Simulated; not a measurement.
# Rb2O4Yb2, r2SCAN: a self-consistent calculation at fixed positions

Program: an electronic-structure code (development build), plane waves with its own PAW datasets. The cell is a slab in vacuum. It was generated, and needn't be a real material.

## Input

Lengths are in Å, energies in eV and positions fractional. Keys for the starting density, mixing and convergence are left out.

```yaml
crystal:
  lattice:
    - [6.781357, 0.0, 0.0]
    - [-0.757062, 3.369363, 0.0]
    - [0.0, 0.0, 18.871249]
  atoms:
    - { symbol: Rb, position: [0.030401, 0.965502, 0.016385] }
    - { symbol: Rb, position: [0.963112, 0.368078, 0.180139] }
    - { symbol: O, position: [0.650068, 0.426469, 0.03955] }
    - { symbol: O, position: [0.57022, 0.877364, 0.22032] }
    - { symbol: O, position: [0.275601, 0.201999, 0.149451] }
    - { symbol: O, position: [0.257408, 0.568239, 0.303474] }
    - { symbol: Yb, position: [0.466552, 0.72725, 0.096137] }
    - { symbol: Yb, position: [0.418733, 0.237263, 0.260493] }
kpoints:
  mp_grid: { grid: [3, 5, 1], shift: [0.5, 0.5, 0.0] }
magnetization:
  spin_polarized: false
scf:
  occupations: { method: fermi_dirac }
  lower_state_search: standard
hamiltonian:
  pseudopotentials: { kind: paw }
  xc: r2scan
basis:
  ecutwfc: 500
```

## Result

- Free energy: -36446.7100 eV per cell, -4555.8388 eV per atom (its zero depends on the PAW datasets)
- Energy extrapolated to zero smearing: -36446.5470 eV per cell
- Valence electrons: 90
- k-points at the start of the run: 8
- Spin: not polarised

Electrons near each atom are the smooth valence density's integral over a sphere (radii in Å: Rb 1.40, O 0.95, Yb 1.40). The spheres may overlap, only waves up to 11 Å⁻¹ are summed, and the values aren't ionic charges.

| Atom | Electrons |
|---|---|
| Rb 1 | 7.47 |
| Rb 2 | 7.54 |
| O 3 | 5.59 |
| O 4 | 5.72 |
| O 5 | 5.69 |
| O 6 | 5.63 |
| Yb 7 | 22.15 |
| Yb 8 | 22.58 |

Long-wave Fourier components of the smooth valence density, as the integral over the cell of the density times exp(-iG·r), in electrons:

| h k l | d, Å | Re | Im |
|---|---|---|---|
| 0 0 1 | 18.871 | 38.7 | -63.8 |
| 0 0 2 | 9.436 | -18.5 | -33.2 |
| 1 0 0 | 6.616 | -35.8 | -19.1 |
| 0 0 3 | 6.290 | -0.47 | 1.86 |
| 1 0 1 | 6.244 | -29.4 | 30.6 |
| 1 0 -1 | 6.244 | 7.21 | -30.2 |
| 1 0 2 | 5.417 | 14.7 | 28.9 |
| 1 0 -2 | 5.417 | 15.6 | 0.05 |
| 0 0 4 | 4.718 | 12.7 | -17.8 |
| 1 0 3 | 4.559 | 8.93 | -1.08 |
| 1 0 -3 | 4.559 | -4.82 | -0.29 |
| 1 0 4 | 3.841 | -9.41 | 18.6 |
| 1 0 -4 | 3.841 | 3.89 | -18.1 |
| 0 0 5 | 3.774 | -14.5 | -21.3 |

This state isn't known to be the ground state.
